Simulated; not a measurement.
# Te4Au2Cl2, PBE: a self-consistent calculation at fixed positions

Program: an electronic-structure code (development build), plane waves with its own PAW datasets. The cell matches entry 1510090 of the Crystallography Open Database, at 0.992 times its volume per atom.

## Input

Lengths are in Å, energies in eV and positions fractional. Keys for the starting density, mixing and convergence are left out.

```yaml
crystal:
  lattice:
    - [4.009615, 0.0, 0.0]
    - [2.004807, -5.918171, 0.0]
    - [0.0, 0.0, -8.750335]
  atoms:
    - { symbol: Te, position: [0.61077, 0.77846, 0.94839] }
    - { symbol: Te, position: [0.38923, 0.22154, 0.44839] }
    - { symbol: Te, position: [0.38923, 0.22154, 0.05161] }
    - { symbol: Te, position: [0.61077, 0.77846, 0.55161] }
    - { symbol: Au, position: [0.08659, 0.82682, 0.75] }
    - { symbol: Au, position: [0.91341, 0.17318, 0.25] }
    - { symbol: Cl, position: [0.8391, 0.3218, 0.75] }
    - { symbol: Cl, position: [0.1609, 0.6782, 0.25] }
kpoints:
  mp_grid: { grid: [5, 3, 2], shift: [0.0, 0.0, 0.5] }
magnetization:
  spin_polarized: false
scf:
  occupations: { method: fermi_dirac }
  lower_state_search: "off"
hamiltonian:
  pseudopotentials: { kind: paw }
  xc: pbe
basis:
  ecutwfc: 420
```

## Result

- Free energy: -56379.4253 eV per cell, -7047.4282 eV per atom (its zero depends on the PAW datasets)
- Energy extrapolated to zero smearing: -56379.4190 eV per cell
- Valence electrons: 116
- k-points at the start of the run: 8
- Spin: not polarised

Electrons near each atom are the smooth valence density's integral over a sphere (radii in Å: Te 1.40, Au 1.40, Cl 1.28). The spheres may overlap, only waves up to 11 Å⁻¹ are summed, and the values aren't ionic charges.

| Atom | Electrons |
|---|---|
| Te 1 | 14.06 |
| Te 2 | 14.06 |
| Te 3 | 14.06 |
| Te 4 | 14.06 |
| Au 5 | 17.95 |
| Au 6 | 17.95 |
| Cl 7 | 6.16 |
| Cl 8 | 6.16 |

Long-wave Fourier components of the smooth valence density, as its integral over the cell times exp(-iG·r), in electrons:

| h k l | d, Å | Re | Im |
|---|---|---|---|
| 0 1 0 | 5.918 | 19.8 | 0.00 |
| 0 1 1 | 4.902 | -33.6 | 0.00 |
| 0 1 -1 | 4.902 | 33.6 | 0.00 |
| 0 0 2 | 4.375 | -1.91 | 0.00 |
| 1 1 0 | 3.798 | -5.47 | 0.00 |
| 1 0 0 | 3.798 | -5.47 | 0.00 |
| 0 1 2 | 3.518 | -2.49 | 0.00 |
| 0 1 -2 | 3.518 | -2.49 | 0.00 |
| 1 1 1 | 3.484 | 2.04 | 0.00 |
| 1 1 -1 | 3.484 | -2.04 | 0.00 |
| 1 0 1 | 3.484 | -2.04 | 0.00 |
| 1 0 -1 | 3.484 | 2.04 | 0.00 |
| 0 2 0 | 2.959 | -52.1 | 0.00 |
| 1 0 2 | 2.868 | -44.6 | 0.00 |

This state isn't known to be the ground state.
